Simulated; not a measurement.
# FeCl2, HSE06: a self-consistent calculation at fixed positions

Program: an electronic-structure code (development build), plane waves with its own PAW datasets. The cell matches entry 9016549 of the Crystallography Open Database, at 1.024 times its volume per atom.

## Input

Lengths are in Å, energies in eV and positions fractional. Keys for the starting density, mixing and convergence are left out.

```yaml
crystal:
  lattice:
    - [1.806783, 3.129439, 0.0]
    - [-1.806783, 3.129439, 0.0]
    - [0.0, 0.0, 5.780698]
  atoms:
    - { symbol: Fe, position: [0.0, 0.0, 0.0], spin: 4.0 }
    - { symbol: Cl, position: [0.33333, 0.33334, 0.2393] }
    - { symbol: Cl, position: [0.66667, 0.66666, 0.7607] }
kpoints:
  mp_grid: { grid: [6, 6, 3], shift: [0, 0, 0] }
magnetization:
  spin_polarized: true
scf:
  occupations: { method: fermi_dirac }
hamiltonian:
  pseudopotentials: { kind: paw }
  xc: hse06
basis:
  ecutwfc: 420
```

## Result

- Free energy: -6643.0596 eV per cell, -2214.3532 eV per atom (its zero depends on the PAW datasets)
- Energy extrapolated to zero smearing: -6643.0596 eV per cell
- Valence electrons: 30
- k-points at the start of the run: 17
- Spin: collinear
- Total spin moment of the cell: about 4.0 μB

Electrons near each atom are the smooth valence density's integral over a sphere (radii in Å: Fe 1.40, Cl 1.28). The spheres may overlap, only waves up to 11 Å⁻¹ are summed, and the values aren't ionic charges. The spin moments are the program's own, from other spheres that don't overlap.

| Atom | Electrons | Spin moment, μB |
|---|---|---|
| Fe 1 | 14.99 | 3.64 |
| Cl 2 | 6.28 | 0.10 |
| Cl 3 | 6.28 | 0.10 |

Long-wave Fourier components of the smooth valence density, as the integral over the cell of the density times exp(-iG·r), in electrons:

| h k l | d, Å | Re | Im |
|---|---|---|---|
| 0 0 1 | 5.781 | 15.0 | 0.00 |
| 0 1 0 | 3.129 | 7.80 | 0.00 |
| 1 0 0 | 3.129 | 7.75 | 0.00 |
| 1 1 0 | 3.129 | 7.75 | 0.00 |
| 0 0 2 | 2.890 | 4.58 | 0.00 |
| 0 1 1 | 2.752 | 5.28 | 0.00 |
| 0 1 -1 | 2.752 | 15.8 | 0.00 |
| 1 0 1 | 2.752 | 5.15 | 0.00 |
| 1 0 -1 | 2.752 | 15.8 | 0.00 |
| 1 1 1 | 2.752 | 15.8 | 0.00 |
| 1 1 -1 | 2.752 | 5.15 | 0.00 |
| 0 1 2 | 2.123 | 10.3 | 0.00 |
| 0 1 -2 | 2.123 | 11.0 | 0.00 |
| 1 0 2 | 2.123 | 10.1 | 0.00 |

This state isn't known to be the ground state.
